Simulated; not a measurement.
# Ga2, r2SCAN: a self-consistent calculation at fixed positions

Program: an electronic-structure code (development build), plane waves with its own PAW datasets. The cell is a known structure type with other elements put in, at an estimated volume. It was generated, and needn't be a real material.

## Input

Lengths are in Å, energies in eV and positions fractional. Keys for the starting density, mixing and convergence are left out.

```yaml
crystal:
  lattice:
    - [1.643952, 2.847405, 0.0]
    - [-1.643952, 2.847405, 0.0]
    - [0.0, 0.0, 5.236029]
  atoms:
    - { symbol: Ga, position: [0.33333, 0.33334, 0.25] }
    - { symbol: Ga, position: [0.66666, 0.66667, 0.75] }
kpoints:
  mp_grid: { grid: [6, 6, 4], shift: [0.0, 0.0, 0.0] }
magnetization:
  spin_polarized: false
scf:
  occupations: { method: methfessel_paxton, width: 0.0578 }
  lower_state_search: "off"
hamiltonian:
  pseudopotentials: { kind: paw }
  xc: r2scan
basis:
  ecutwfc: 500
```

## Result

- Free energy: -7579.7922 eV per cell, -3789.8961 eV per atom (its zero depends on the PAW datasets)
- Energy extrapolated to zero smearing: -7579.7920 eV per cell
- Valence electrons: 26
- k-points at the start of the run: 21
- Spin: not polarised

Electrons near each atom are the smooth valence density's integral over a sphere (radii in Å: Ga 1.40). The spheres may overlap, only waves up to 11 Å⁻¹ are summed, and the values aren't ionic charges.

| Atom | Electrons |
|---|---|
| Ga 1 | 11.58 |
| Ga 2 | 11.58 |

Long-wave Fourier components of the smooth valence density, as its integral over the cell times exp(-iG·r), in electrons:

| h k l | d, Å | Re | Im |
|---|---|---|---|
| 0 1 0 | 2.847 | -8.78 | 0.00 |
| 1 0 0 | 2.847 | -8.78 | 0.00 |
| 1 1 0 | 2.847 | -8.78 | 0.00 |
| 0 0 2 | 2.618 | -16.7 | 0.00 |
| 0 1 1 | 2.502 | -14.0 | 0.00 |
| 0 1 -1 | 2.502 | 14.0 | 0.00 |
| 1 0 1 | 2.502 | -14.0 | 0.00 |
| 1 0 -1 | 2.502 | 14.0 | 0.00 |
| 1 1 1 | 2.502 | 14.0 | 0.00 |
| 1 1 -1 | 2.502 | -14.0 | 0.00 |
| 0 1 2 | 1.927 | 6.77 | 0.00 |
| 0 1 -2 | 1.927 | 6.77 | 0.00 |
| 1 0 2 | 1.927 | 6.77 | 0.00 |
| 1 0 -2 | 1.927 | 6.77 | 0.00 |

This state isn't known to be the ground state.
